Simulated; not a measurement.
# UNi2Ge2, PBE: a self-consistent calculation at fixed positions

Program: an electronic-structure code (development build), plane waves with its own PAW datasets. The cell matches entry 1540359 of the Crystallography Open Database, at 1.037 times its volume per atom.

## Input

Lengths are in Å, energies in eV and positions fractional. Keys for the starting density, mixing and convergence are left out.

```yaml
crystal:
  lattice:
    - [-2.07783661, 2.07783661, 4.78924638]
    - [2.07783661, -2.07783661, 4.78924638]
    - [2.07783661, 2.07783661, -4.78924638]
  atoms:
    - { symbol: U, position: [0.0, 0.0, 0.0] }
    - { symbol: Ni, position: [0.75, 0.25, 0.5] }
    - { symbol: Ni, position: [0.25, 0.75, 0.5] }
    - { symbol: Ge, position: [0.376, 0.376, 0.0] }
    - { symbol: Ge, position: [0.624, 0.624, 0.0] }
kpoints:
  mp_grid: { grid: [5, 5, 6], shift: [0.5, 0.5, 0.0] }
magnetization:
  spin_polarized: true
scf:
  occupations: { method: fermi_dirac }
hamiltonian:
  pseudopotentials: { kind: paw }
  xc: pbe
basis:
  ecutwfc: 420
```

## Result

- Free energy: -34361.9205 eV per cell, -6872.3841 eV per atom (its zero depends on the PAW datasets)
- Energy extrapolated to zero smearing: -34361.7757 eV per cell
- Valence electrons: 78
- k-points at the start of the run: 48
- Spin: collinear
- Total spin moment of the cell: about 2.0 μB

Electrons near each atom are the smooth valence density's integral over a sphere (radii in Å: U 1.40, Ni 1.38, Ge 1.40). The spheres may overlap, only waves up to 11 Å⁻¹ are summed, and the values aren't ionic charges. The spin moments are the program's own, from other spheres that don't overlap.

| Atom | Electrons | Spin moment, μB |
|---|---|---|
| U 1 | 10.98 | 1.96 |
| Ni 2 | 17.83 | -0.06 |
| Ni 3 | 17.83 | -0.06 |
| Ge 4 | 13.33 | -0.02 |
| Ge 5 | 13.33 | -0.02 |

Long-wave Fourier components of the smooth valence density, as the integral over the cell of the density times exp(-iG·r), in electrons:

| h k l | d, Å | Re | Im |
|---|---|---|---|
| 1 1 -1 | 4.789 | -22.3 | 0.00 |
| 0 1 0 | 3.812 | -7.97 | 0.00 |
| 0 1 -1 | 3.812 | -7.97 | 0.00 |
| 1 0 0 | 3.812 | -7.97 | 0.00 |
| 1 0 -1 | 3.812 | -7.97 | 0.00 |
| 0 0 1 | 2.938 | -2.70 | 0.00 |
| 1 -1 0 | 2.938 | -2.70 | 0.00 |
| 2 1 -2 | 2.532 | 16.0 | 0.00 |
| 1 2 -2 | 2.532 | 16.0 | 0.00 |
| 1 2 -1 | 2.532 | 16.0 | 0.00 |
| 2 1 -1 | 2.532 | 16.0 | 0.00 |
| 0 2 -1 | 2.505 | 28.7 | 0.00 |
| 1 1 0 | 2.505 | 28.7 | 0.00 |
| 1 1 -2 | 2.505 | 28.7 | 0.00 |

This state isn't known to be the ground state. An open f shell has many self-consistent states, and a run often ends in a higher one.
